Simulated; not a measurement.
# AgLi2Pb, r2SCAN: a self-consistent calculation at fixed positions

Program: an electronic-structure code (development build), plane waves with its own PAW datasets. The cell is strained, with displaced atoms. It was generated, and needn't be a real material.

## Input

Lengths are in Å, energies in eV and positions fractional. Keys for the starting density, mixing and convergence are left out.

```yaml
crystal:
  lattice:
    - [-0.023411, 3.398485, 3.326631]
    - [3.430411, -0.006079, 3.309299]
    - [3.438814, 3.389556, -0.014483]
  atoms:
    - { symbol: Ag, position: [0.762218, 0.765053, 0.725941] }
    - { symbol: Li, position: [0.269834, 0.273212, 0.219121] }
    - { symbol: Pb, position: [0.008666, 0.994144, 0.008026] }
    - { symbol: Li, position: [0.46964, 0.512467, 0.535238] }
kpoints:
  mp_grid: { grid: [5, 5, 5], shift: [0.0, 0.0, 0.0] }
magnetization:
  spin_polarized: false
scf:
  occupations: { method: cold, width: 0.0451 }
  lower_state_search: "off"
hamiltonian:
  pseudopotentials: { kind: paw }
  xc: r2scan
basis:
  ecutwfc: 500
```

## Result

- Free energy: -19936.2094 eV per cell, -4984.0523 eV per atom (its zero depends on the PAW datasets)
- Energy extrapolated to zero smearing: -19936.2094 eV per cell
- Valence electrons: 39
- k-points at the start of the run: 63
- Spin: not polarised

Electrons near each atom are the smooth valence density's integral over a sphere (radii in Å: Ag 1.40, Li 1.40, Pb 1.40). The spheres may overlap, only waves up to 11 Å⁻¹ are summed, and the values aren't ionic charges.

| Atom | Electrons |
|---|---|
| Ag 1 | 18.07 |
| Li 2 | 2.60 |
| Pb 3 | 12.12 |
| Li 4 | 2.55 |

Long-wave Fourier components of the smooth valence density, as the integral over the cell of the density times exp(-iG·r), in electrons:

| h k l | d, Å | Re | Im |
|---|---|---|---|
| 1 0 0 | 3.932 | 8.31 | 11.8 |
| 0 0 1 | 3.918 | 5.61 | 12.6 |
| 0 1 0 | 3.905 | 8.45 | 13.2 |
| 1 1 1 | 3.896 | 7.20 | -13.1 |
| 0 1 1 | 3.446 | -5.34 | -1.59 |
| 1 0 1 | 3.397 | -5.27 | -2.11 |
| 1 1 0 | 3.325 | -5.00 | 2.91 |
| 1 -1 0 | 2.425 | 19.4 | 0.13 |
| 1 1 2 | 2.414 | 19.1 | 0.36 |
| 1 0 -1 | 2.404 | 18.8 | -2.23 |
| 1 2 1 | 2.382 | 18.9 | -2.01 |
| 2 1 1 | 2.377 | 18.9 | -1.86 |
| 0 1 -1 | 2.375 | 18.6 | -2.32 |
| 1 -1 -1 | 2.077 | 2.26 | -8.09 |

This state isn't known to be the ground state.
